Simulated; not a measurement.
# CuLiO2, a composed functional: a self-consistent calculation at fixed positions

Program: an electronic-structure code (development build), plane waves with its own PAW datasets. The cell is a known structure type with other elements put in, at an estimated volume. It was generated, and needn't be a real material.

## Input

Lengths are in Å, energies in eV and positions fractional. Keys for the starting density, mixing and convergence are left out.

```yaml
crystal:
  lattice:
    - [3.020866, 0.0, 0.0]
    - [-1.510433, 2.61615, 0.0]
    - [-1.510433, 0.87205, 4.768036]
  atoms:
    - { symbol: Cu, position: [0.0, 0.0, 0.0], spin: 1.0 }
    - { symbol: Li, position: [0.5, 0.5, 0.5] }
    - { symbol: O, position: [0.25, 0.75, 0.75] }
    - { symbol: O, position: [0.75, 0.25, 0.25] }
kpoints:
  mp_grid: { grid: [4, 4, 2], shift: [0, 0, 0] }
magnetization:
  spin_polarized: true
scf:
  occupations: { method: gaussian, width: 0.0344 }
hamiltonian:
  pseudopotentials: { kind: paw }
  xc: { preset: r2scan0, exx: 0.082 }
basis:
  ecutwfc: 500
```

## Result

The hybrid ran on the mesh above. Its free energy and density were then corrected to a 7×7×4 mesh, by adding the change that an r2SCAN run showed between the two meshes.

- Free energy: -7971.8088 eV per cell, -1992.9522 eV per atom (its zero depends on the PAW datasets)
- Valence electrons: 34
- k-points at the start of the run: 14
- Spin: collinear
- Total spin moment of the cell: about 2.0 μB

Electrons near each atom are the smooth valence density's integral over a sphere (radii in Å: Cu 1.40, Li 1.40, O 0.95). The spheres may overlap, only waves up to 11 Å⁻¹ are summed, and the values aren't ionic charges. The spin moments are the program's own, from other spheres that don't overlap.

| Atom | Electrons | Spin moment, μB |
|---|---|---|
| Cu 1 | 18.52 | 0.96 |
| Li 2 | 3.27 | 0.01 |
| O 3 | 5.59 | 0.53 |
| O 4 | 5.59 | 0.53 |

Long-wave Fourier components of the smooth valence density, as its integral over the cell times exp(-iG·r), in electrons:

| h k l | d, Å | Re | Im |
|---|---|---|---|
| 0 0 1 | 4.768 | 14.3 | 0.00 |
| 0 1 0 | 2.574 | 11.6 | 0.00 |
| 1 0 0 | 2.574 | 11.6 | 0.00 |
| 1 -1 -1 | 2.574 | 11.6 | 0.00 |
| 0 1 1 | 2.457 | 7.03 | 0.00 |
| 1 0 -1 | 2.457 | 7.03 | 0.00 |
| 1 -1 0 | 2.457 | 7.03 | 0.00 |
| 0 0 2 | 2.384 | 7.02 | 0.00 |
| 0 1 -1 | 2.111 | 19.8 | 0.00 |
| 1 0 1 | 2.111 | 19.8 | 0.00 |
| 1 -1 -2 | 2.111 | 19.8 | 0.00 |
| 0 1 2 | 1.931 | 9.57 | 0.00 |
| 1 0 -2 | 1.931 | 9.57 | 0.00 |
| 1 -1 1 | 1.931 | 9.57 | 0.00 |

This state isn't known to be the ground state.
